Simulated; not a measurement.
# B3La3Pt6, a composed functional: a self-consistent calculation at fixed positions

Program: an electronic-structure code (development build), plane waves with its own PAW datasets. The cell is a slab in vacuum. It was generated, and needn't be a real material.

## Input

Lengths are in Å, energies in eV and positions fractional. Keys for the starting density, mixing and convergence are left out.

```yaml
crystal:
  lattice:
    - [7.791697, 0.0, 0.0]
    - [-0.01943, -5.463041, 0.0]
    - [0.0, 0.0, 21.01273953]
  atoms:
    - { symbol: B, position: [0.505092, 0.861308, 0.45434699] }
    - { symbol: B, position: [0.820987, 0.368254, 0.44115412] }
    - { symbol: B, position: [0.161689, 0.114444, 0.55940541] }
    - { symbol: La, position: [0.004946, 0.838871, 0.44389075] }
    - { symbol: La, position: [0.332647, 0.371739, 0.44721987] }
    - { symbol: La, position: [0.675458, 0.125788, 0.56067937] }
    - { symbol: Pt, position: [0.001931, 0.841157, 0.58957513] }
    - { symbol: Pt, position: [0.343541, 0.843162, 0.51976088] }
    - { symbol: Pt, position: [0.648277, 0.600039, 0.49305294] }
    - { symbol: Pt, position: [0.008042, 0.407836, 0.52664655] }
    - { symbol: Pt, position: [0.340133, 0.377836, 0.59548349] }
    - { symbol: Pt, position: [0.665666, 0.125706, 0.40451651] }
kpoints:
  mp_grid: { grid: [3, 4, 1], shift: [0.0, 0.0, 0.0] }
magnetization:
  spin_polarized: false
scf:
  occupations: { method: methfessel_paxton, width: 0.0863 }
  lower_state_search: "off"
hamiltonian:
  pseudopotentials: { kind: paw }
  xc:
    exchange: { pbe: { weight: 1.0, kappa: 0.56, mu: 0.1011 } }
    correlation: lda
efield:
  axis: 3
  dipole_correction: true
  amplitude: -0.283
basis:
  ecutwfc: 420
```

## Result

- Free energy: -93550.7393 eV per cell, -7795.8949 eV per atom (its zero depends on the PAW datasets)
- Energy extrapolated to zero smearing: -93550.7403 eV per cell
- Valence electrons: 150
- k-points at the start of the run: 7
- Spin: not polarised

Electrons near each atom are the smooth valence density's integral over a sphere (radii in Å: B 1.15, La 1.40, Pt 1.40). The spheres may overlap, only waves up to 11 Å⁻¹ are summed, and the values aren't ionic charges.

| Atom | Electrons |
|---|---|
| B 1 | 3.38 |
| B 2 | 2.94 |
| B 3 | 3.05 |
| La 4 | 8.23 |
| La 5 | 8.28 |
| La 6 | 8.23 |
| Pt 7 | 17.00 |
| Pt 8 | 17.33 |
| Pt 9 | 17.27 |
| Pt 10 | 17.11 |
| Pt 11 | 16.89 |
| Pt 12 | 17.14 |

Long-wave Fourier components of the smooth valence density, as the integral over the cell of the density times exp(-iG·r), in electrons:

| h k l | d, Å | Re | Im |
|---|---|---|---|
| 0 0 1 | 21.013 | -136 | 10.0 |
| 0 0 2 | 10.506 | 99.2 | -16.9 |
| 1 0 0 | 7.792 | -2.92 | -0.99 |
| 1 0 1 | 7.306 | 17.4 | 9.39 |
| 1 0 -1 | 7.306 | -12.1 | -7.28 |
| 0 0 3 | 7.004 | -53.4 | 18.9 |
| 1 0 2 | 6.258 | -25.9 | -15.2 |
| 1 0 -2 | 6.258 | 21.6 | 12.8 |
| 0 1 0 | 5.463 | -2.83 | -1.34 |
| 0 1 1 | 5.287 | 0.48 | -6.22 |
| 0 1 -1 | 5.287 | 8.26 | 4.31 |
| 0 0 4 | 5.253 | 13.4 | -16.3 |
| 1 0 3 | 5.209 | 25.8 | 16.7 |
| 1 0 -3 | 5.209 | -21.9 | -14.2 |

This state isn't known to be the ground state.
